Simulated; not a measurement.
# Au4P6, r2SCAN: a self-consistent calculation at fixed positions

Program: an electronic-structure code (development build), plane waves with its own PAW datasets. The cell is a slab in vacuum. It was generated, and needn't be a real material.

## Input

Lengths are in Å, energies in eV and positions fractional. Keys for the starting density, mixing and convergence are left out.

```yaml
crystal:
  lattice:
    - [7.73628, 0.0, 0.0]
    - [2.530014, -5.498521, 0.0]
    - [0.0, 0.0, 11.578685]
  atoms:
    - { symbol: Au, position: [0.826097, 0.357226, 0.345277] }
    - { symbol: Au, position: [0.247321, 0.14728, 0.341636] }
    - { symbol: Au, position: [0.519014, 0.608592, 0.156247] }
    - { symbol: Au, position: [0.515645, 0.104191, 0.156865] }
    - { symbol: P, position: [0.017584, 0.805652, 0.163427] }
    - { symbol: P, position: [0.021783, 0.411916, 0.143642] }
    - { symbol: P, position: [0.273109, 0.748402, 0.271415] }
    - { symbol: P, position: [0.245728, 0.239284, 0.032863] }
    - { symbol: P, position: [0.766999, 0.467735, 0.03305] }
    - { symbol: P, position: [0.78222, 0.984187, 0.273649] }
kpoints:
  mp_grid: { grid: [3, 4, 1], shift: [0.0, 0.0, 0.0] }
magnetization:
  spin_polarized: false
scf:
  occupations: { method: fermi_dirac }
  lower_state_search: "off"
hamiltonian:
  pseudopotentials: { kind: paw }
  xc: r2scan
basis:
  ecutwfc: 500
```

## Result

- Free energy: -57202.2443 eV per cell, -5720.2244 eV per atom (its zero depends on the PAW datasets)
- Energy extrapolated to zero smearing: -57202.1050 eV per cell
- Valence electrons: 106
- k-points at the start of the run: 7
- Spin: not polarised

Electrons near each atom are the smooth valence density's integral over a sphere (radii in Å: Au 1.40, P 1.39). The spheres may overlap, only waves up to 11 Å⁻¹ are summed, and the values aren't ionic charges.

| Atom | Electrons |
|---|---|
| Au 1 | 17.67 |
| Au 2 | 17.71 |
| Au 3 | 18.11 |
| Au 4 | 17.93 |
| P 5 | 4.66 |
| P 6 | 4.76 |
| P 7 | 4.76 |
| P 8 | 4.56 |
| P 9 | 4.46 |
| P 10 | 4.65 |

Long-wave Fourier components of the smooth valence density, as the integral over the cell of the density times exp(-iG·r), in electrons:

| h k l | d, Å | Re | Im |
|---|---|---|---|
| 0 0 1 | 11.579 | 13.1 | -79.7 |
| 1 0 0 | 7.028 | -17.1 | 0.73 |
| 1 0 1 | 6.008 | -17.6 | 16.6 |
| 1 0 -1 | 6.008 | -18.5 | -12.4 |
| 0 0 2 | 5.789 | -28.5 | -7.80 |
| 1 1 0 | 5.618 | -7.68 | -24.7 |
| 0 1 0 | 5.498 | -1.51 | -24.2 |
| 1 1 1 | 5.054 | -18.7 | 13.3 |
| 1 1 -1 | 5.054 | 15.0 | 6.03 |
| 0 1 1 | 4.967 | -20.5 | 8.41 |
| 0 1 -1 | 4.967 | 12.0 | 11.5 |
| 1 0 2 | 4.468 | 10.6 | 28.9 |
| 1 0 -2 | 4.468 | 3.58 | -28.4 |
| 1 1 2 | 4.032 | 16.6 | 1.43 |

This state isn't known to be the ground state.
